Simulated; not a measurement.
# HgPb3, a composed functional: a self-consistent calculation at fixed positions

Program: an electronic-structure code (development build), plane waves with its own PAW datasets. The cell is a known structure type with other elements put in, then strained and with its atoms displaced. It was generated, and needn't be a real material.

## Input

Lengths are in Å, energies in eV and positions fractional. Keys for the starting density, mixing and convergence are left out.

```yaml
crystal:
  lattice:
    - [4.801597, -0.022016, 0.000903]
    - [-0.022016, 4.585248, -0.055605]
    - [0.000903, -0.055605, 4.640692]
  atoms:
    - { symbol: Hg, position: [0.982731, 0.989955, 0.003685] }
    - { symbol: Pb, position: [0.009071, 0.524266, 0.507312] }
    - { symbol: Pb, position: [0.496713, 0.007606, 0.514621] }
    - { symbol: Pb, position: [0.502695, 0.459447, 0.024109] }
kpoints:
  mp_grid: { grid: [4, 4, 4], shift: [0.5, 0.5, 0.0] }
magnetization:
  spin_polarized: false
scf:
  occupations: { method: fermi_dirac }
  lower_state_search: "off"
hamiltonian:
  pseudopotentials: { kind: paw }
  xc:
    exchange: { pbe: { weight: 1.0, kappa: 0.9, mu: 0.2181 } }
    correlation: lyp
basis:
  ecutwfc: 420
```

## Result

- Free energy: -49473.3297 eV per cell, -12368.3324 eV per atom (its zero depends on the PAW datasets)
- Energy extrapolated to zero smearing: -49473.2904 eV per cell
- Valence electrons: 62
- k-points at the start of the run: 32
- Spin: not polarised

Electrons near each atom are the smooth valence density's integral over a sphere (radii in Å: Hg 1.40, Pb 1.40). The spheres may overlap, only waves up to 11 Å⁻¹ are summed, and the values aren't ionic charges.

| Atom | Electrons |
|---|---|
| Hg 1 | 18.65 |
| Pb 2 | 12.08 |
| Pb 3 | 12.09 |
| Pb 4 | 12.09 |

Long-wave Fourier components of the smooth valence density, as its integral over the cell times exp(-iG·r), in electrons:

| h k l | d, Å | Re | Im |
|---|---|---|---|
| 1 0 0 | 4.801 | 5.68 | 1.13 |
| 0 0 1 | 4.640 | 5.66 | -0.51 |
| 0 1 0 | 4.584 | 6.17 | -0.52 |
| 1 0 1 | 3.337 | 5.40 | 2.81 |
| 1 0 -1 | 3.336 | 5.21 | 1.69 |
| 1 -1 0 | 3.331 | 5.08 | -2.95 |
| 0 1 -1 | 3.301 | 5.85 | -3.30 |
| 1 1 0 | 3.300 | 5.07 | 6.15 |
| 0 1 1 | 3.222 | 5.18 | -0.75 |
| 1 -1 1 | 2.729 | 31.0 | -2.33 |
| 1 1 -1 | 2.711 | 30.6 | 4.09 |
| 1 -1 -1 | 2.684 | 30.8 | 1.96 |
| 1 1 1 | 2.668 | 30.4 | -0.20 |
| 2 0 0 | 2.401 | 26.8 | 1.55 |

This state isn't known to be the ground state.
